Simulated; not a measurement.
# Li2Be2B2O6, PBE: a self-consistent calculation at fixed positions

Program: an electronic-structure code (development build), plane waves with its own PAW datasets. The cell is strained, with displaced atoms. It was generated, and needn't be a real material.

## Input

Lengths are in Å, energies in eV and positions fractional. Keys for the starting density, mixing and convergence are left out.

```yaml
crystal:
  lattice:
    - [4.620694, -0.004725, 0.068823]
    - [2.263598, 4.115414, -0.038938]
    - [1.897152, 1.400747, 5.418934]
  atoms:
    - { symbol: Li, position: [0.748746, 0.12241, 0.157556] }
    - { symbol: Li, position: [0.267746, 0.866175, 0.830786] }
    - { symbol: Be, position: [0.350365, 0.726226, 0.34232] }
    - { symbol: Be, position: [0.658179, 0.269017, 0.657748] }
    - { symbol: B, position: [0.074443, 0.389408, 0.269317] }
    - { symbol: B, position: [0.928871, 0.600332, 0.7338] }
    - { symbol: O, position: [0.13009, 0.688171, 0.207105] }
    - { symbol: O, position: [0.87035, 0.315975, 0.790856] }
    - { symbol: O, position: [0.343062, 0.092921, 0.255997] }
    - { symbol: O, position: [0.674852, 0.891565, 0.736186] }
    - { symbol: O, position: [0.263535, 0.565209, 0.66197] }
    - { symbol: O, position: [0.750504, 0.425407, 0.333976] }
kpoints:
  mp_grid: { grid: [5, 5, 4], shift: [0.5, 0.0, 0.0] }
magnetization:
  spin_polarized: false
scf:
  occupations: { method: fermi_dirac }
  lower_state_search: "off"
hamiltonian:
  pseudopotentials: { kind: paw }
  xc: pbe
basis:
  ecutwfc: 420
```

## Result

- Free energy: -4326.2858 eV per cell, -360.5238 eV per atom (its zero depends on the PAW datasets)
- Energy extrapolated to zero smearing: -4326.2858 eV per cell
- Valence electrons: 52
- k-points at the start of the run: 51
- Spin: not polarised

Electrons near each atom are the smooth valence density's integral over a sphere (radii in Å: Li 1.40, Be 1.31, B 1.15, O 0.95). The spheres may overlap, only waves up to 11 Å⁻¹ are summed, and the values aren't ionic charges.

| Atom | Electrons |
|---|---|
| Li 1 | 3.75 |
| Li 2 | 3.67 |
| Be 3 | 4.23 |
| Be 4 | 4.19 |
| B 5 | 5.26 |
| B 6 | 5.50 |
| O 7 | 5.91 |
| O 8 | 5.96 |
| O 9 | 5.96 |
| O 10 | 6.00 |
| O 11 | 5.96 |
| O 12 | 5.99 |

Long-wave Fourier components of the smooth valence density, as its integral over the cell times exp(-iG·r), in electrons:

| h k l | d, Å | Re | Im |
|---|---|---|---|
| 0 0 1 | 5.414 | -2.86 | 0.01 |
| 0 1 0 | 4.003 | -4.85 | 0.23 |
| 1 0 0 | 3.970 | 3.12 | 0.31 |
| 1 1 1 | 3.836 | -1.04 | -0.03 |
| 1 1 0 | 3.673 | 0.68 | -0.17 |
| 0 1 1 | 3.655 | 1.22 | -0.60 |
| 1 0 1 | 3.559 | -3.58 | -0.05 |
| 1 0 -1 | 2.934 | 6.82 | -0.02 |
| 0 1 -1 | 2.909 | 7.86 | 0.48 |
| 1 1 2 | 2.773 | 17.5 | 0.48 |
| 0 0 2 | 2.707 | -23.7 | -0.69 |
| 1 1 -1 | 2.595 | 1.15 | -0.03 |
| 0 1 2 | 2.536 | 4.81 | -0.57 |
| 1 0 2 | 2.479 | -7.26 | 0.08 |

This state isn't known to be the ground state.
